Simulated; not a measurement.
# Ge2Zn2P4Cd, PBE: a self-consistent calculation at fixed positions

Program: an electronic-structure code (development build), plane waves with its own PAW datasets. The cell is a crystal's, with a point defect. It was generated, and needn't be a real material.

## Input

Lengths are in Å, energies in eV and positions fractional. Keys for the starting density, mixing and convergence are left out.

```yaml
crystal:
  lattice:
    - [-0.00909, 5.851043, 0.023173]
    - [5.851079, -0.00909, 0.067352]
    - [2.854629, 2.898143, -5.65399]
  atoms:
    - { symbol: Ge, position: [0.505582, 0.501335, 0.036354] }
    - { symbol: Ge, position: [0.270608, 0.70541, 0.479195] }
    - { symbol: Zn, position: [0.012251, 0.002285, 0.982696] }
    - { symbol: Zn, position: [0.717446, 0.203685, 0.533165] }
    - { symbol: P, position: [0.371095, 0.396564, 0.794071] }
    - { symbol: P, position: [0.585081, 0.145472, 0.22663] }
    - { symbol: P, position: [0.882005, 0.854989, 0.749216] }
    - { symbol: P, position: [0.107088, 0.649266, 0.237694] }
    - { symbol: Cd, position: [0.705342, 0.62628, 0.410986] }
kpoints:
  mp_grid: { grid: [4, 4, 3], shift: [0.0, 0.5, 0.0] }
magnetization:
  spin_polarized: false
scf:
  occupations: { method: fermi_dirac }
hamiltonian:
  pseudopotentials: { kind: paw }
  xc: pbe
basis:
  ecutwfc: 420
```

## Result

- Free energy: -26501.3765 eV per cell, -2944.5974 eV per atom (its zero depends on the PAW datasets)
- Energy extrapolated to zero smearing: -26501.3232 eV per cell
- Valence electrons: 92
- k-points at the start of the run: 24
- Spin: not polarised

Electrons near each atom are the smooth valence density's integral over a sphere (radii in Å: Ge 1.40, Zn 1.40, P 1.39, Cd 1.40). The spheres may overlap, only waves up to 11 Å⁻¹ are summed, and the values aren't ionic charges.

| Atom | Electrons |
|---|---|
| Ge 1 | 13.13 |
| Ge 2 | 12.96 |
| Zn 3 | 11.24 |
| Zn 4 | 11.29 |
| P 5 | 4.60 |
| P 6 | 4.54 |
| P 7 | 4.38 |
| P 8 | 4.92 |
| Cd 9 | 19.40 |

Long-wave Fourier components of the smooth valence density, as its integral over the cell times exp(-iG·r), in electrons:

| h k l | d, Å | Re | Im |
|---|---|---|---|
| 0 0 1 | 5.698 | -13.1 | -10.5 |
| 0 1 0 | 5.254 | -14.6 | 14.5 |
| 1 0 0 | 5.222 | -10.2 | 13.8 |
| 1 0 1 | 5.188 | 10.3 | -6.47 |
| 0 1 1 | 5.156 | 18.0 | -2.21 |
| 1 -1 0 | 4.144 | 15.1 | -5.14 |
| 1 1 1 | 4.130 | -0.24 | 8.95 |
| 1 1 0 | 3.380 | 30.0 | 0.91 |
| 1 -1 1 | 3.368 | 21.5 | -0.01 |
| 1 -1 -1 | 3.334 | 30.6 | 0.43 |
| 1 1 2 | 3.310 | 43.8 | -18.7 |
| 0 1 -1 | 3.220 | -0.66 | -19.2 |
| 1 0 -1 | 3.198 | 0.70 | -15.9 |
| 1 0 2 | 3.174 | -10.0 | 6.61 |

This state isn't known to be the ground state.
